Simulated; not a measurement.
# Ni4Y2, r2SCAN: a self-consistent calculation at fixed positions

Program: an electronic-structure code (development build), plane waves with its own PAW datasets. The cell matches entry 1538213 of the Crystallography Open Database, at 1.009 times its volume per atom.

## Input

Lengths are in Å, energies in eV and positions fractional. Keys for the starting density, mixing and convergence are left out.

```yaml
crystal:
  lattice:
    - [0.0, 3.60089874, 3.60089874]
    - [3.60089874, 0.0, 3.60089874]
    - [3.60089874, 3.60089874, 0.0]
  atoms:
    - { symbol: Ni, position: [0.625, 0.625, 0.625] }
    - { symbol: Ni, position: [0.125, 0.625, 0.625] }
    - { symbol: Ni, position: [0.625, 0.625, 0.125] }
    - { symbol: Ni, position: [0.625, 0.125, 0.625] }
    - { symbol: "Y", position: [0.0, 0.0, 0.0] }
    - { symbol: "Y", position: [0.25, 0.25, 0.25] }
kpoints:
  mp_grid: { grid: [4, 4, 4], shift: [0.0, 0.0, 0.0] }
magnetization:
  spin_polarized: false
scf:
  occupations: { method: cold, width: 0.0368 }
  lower_state_search: "off"
hamiltonian:
  pseudopotentials: { kind: paw }
  xc: r2scan
basis:
  ecutwfc: 500
```

## Result

- Free energy: -31102.7981 eV per cell, -5183.7997 eV per atom (its zero depends on the PAW datasets)
- Energy extrapolated to zero smearing: -31102.7977 eV per cell
- Valence electrons: 94
- k-points at the start of the run: 8
- Spin: not polarised

Electrons near each atom are the smooth valence density's integral over a sphere (radii in Å: Ni 1.38, Y 1.40). The spheres may overlap, only waves up to 11 Å⁻¹ are summed, and the values aren't ionic charges.

| Atom | Electrons |
|---|---|
| Ni 1 | 17.75 |
| Ni 2 | 17.75 |
| Ni 3 | 17.75 |
| Ni 4 | 17.75 |
| Y 5 | 8.98 |
| Y 6 | 8.98 |

Long-wave Fourier components of the smooth valence density, as its integral over the cell times exp(-iG·r), in electrons:

| h k l | d, Å | Re | Im |
|---|---|---|---|
| 0 1 0 | 4.158 | -14.7 | 14.7 |
| 1 0 0 | 4.158 | -14.7 | 14.7 |
| 0 0 1 | 4.158 | -14.7 | 14.7 |
| 1 1 1 | 4.158 | -14.7 | -14.7 |
| 1 -1 0 | 2.546 | 8.43 | 0.00 |
| 0 1 -1 | 2.546 | 8.43 | 0.00 |
| 1 0 -1 | 2.546 | 8.43 | 0.00 |
| 1 2 1 | 2.546 | 8.43 | 0.00 |
| 2 1 1 | 2.546 | 8.43 | 0.00 |
| 1 1 2 | 2.546 | 8.43 | 0.00 |
| 1 2 0 | 2.171 | 19.1 | 19.1 |
| 1 -1 1 | 2.171 | 19.1 | -19.1 |
| 1 -1 -1 | 2.171 | 19.1 | 19.1 |
| 2 1 0 | 2.171 | 19.1 | 19.1 |

This state isn't known to be the ground state.
